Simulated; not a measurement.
# Si2Ba2, a composed functional: a self-consistent calculation at fixed positions

Program: an electronic-structure code (development build), plane waves with its own PAW datasets. The cell is strained, with displaced atoms. It was generated, and needn't be a real material.

## Input

Lengths are in Å, energies in eV and positions fractional. Keys for the starting density, mixing and convergence are left out.

```yaml
crystal:
  lattice:
    - [4.948311, -0.040998, 0.105076]
    - [2.522958, -5.80308, 0.054047]
    - [-0.085296, 0.001029, -4.020206]
  atoms:
    - { symbol: Si, position: [0.563919, 0.866438, 0.252515] }
    - { symbol: Si, position: [0.409158, 0.167413, 0.793886] }
    - { symbol: Ba, position: [0.854698, 0.291824, 0.239553] }
    - { symbol: Ba, position: [0.176415, 0.695282, 0.756957] }
kpoints:
  mp_grid: { grid: [4, 3, 5], shift: [0.5, 0.5, 0.5] }
magnetization:
  spin_polarized: false
scf:
  occupations: { method: fermi_dirac }
  lower_state_search: "off"
hamiltonian:
  pseudopotentials: { kind: paw }
  xc: { exchange: r2scan, correlation: pbe }
basis:
  ecutwfc: 500
```

## Result

- Free energy: -13207.4435 eV per cell, -3301.8609 eV per atom (its zero depends on the PAW datasets)
- Energy extrapolated to zero smearing: -13207.4170 eV per cell
- Valence electrons: 28
- k-points at the start of the run: 30
- Spin: not polarised

Electrons near each atom are the smooth valence density's integral over a sphere (radii in Å: Si 1.40, Ba 1.40). The spheres may overlap, only waves up to 11 Å⁻¹ are summed, and the values aren't ionic charges.

| Atom | Electrons |
|---|---|
| Si 1 | 3.20 |
| Si 2 | 3.26 |
| Ba 3 | 7.45 |
| Ba 4 | 7.44 |

Long-wave Fourier components of the smooth valence density, as its integral over the cell times exp(-iG·r), in electrons:

| h k l | d, Å | Re | Im |
|---|---|---|---|
| 0 1 0 | 5.782 | -0.74 | -0.56 |
| 1 1 0 | 4.574 | 3.44 | -0.36 |
| 1 0 0 | 4.519 | 2.09 | -0.98 |
| 0 0 1 | 4.018 | 1.12 | -0.07 |
| 0 1 1 | 3.299 | -5.14 | -1.07 |
| 0 1 -1 | 3.299 | 5.18 | 0.13 |
| 1 1 -1 | 3.079 | 6.54 | -0.25 |
| 1 2 0 | 3.065 | -6.80 | 0.15 |
| 1 0 -1 | 3.062 | -7.20 | 0.28 |
| 1 -1 0 | 3.016 | -6.85 | 0.84 |
| 1 1 1 | 2.961 | -6.09 | 0.43 |
| 1 0 1 | 2.946 | 6.53 | -0.55 |
| 0 2 0 | 2.891 | -6.12 | -0.23 |
| 2 1 0 | 2.472 | 4.78 | -0.62 |

This state isn't known to be the ground state.
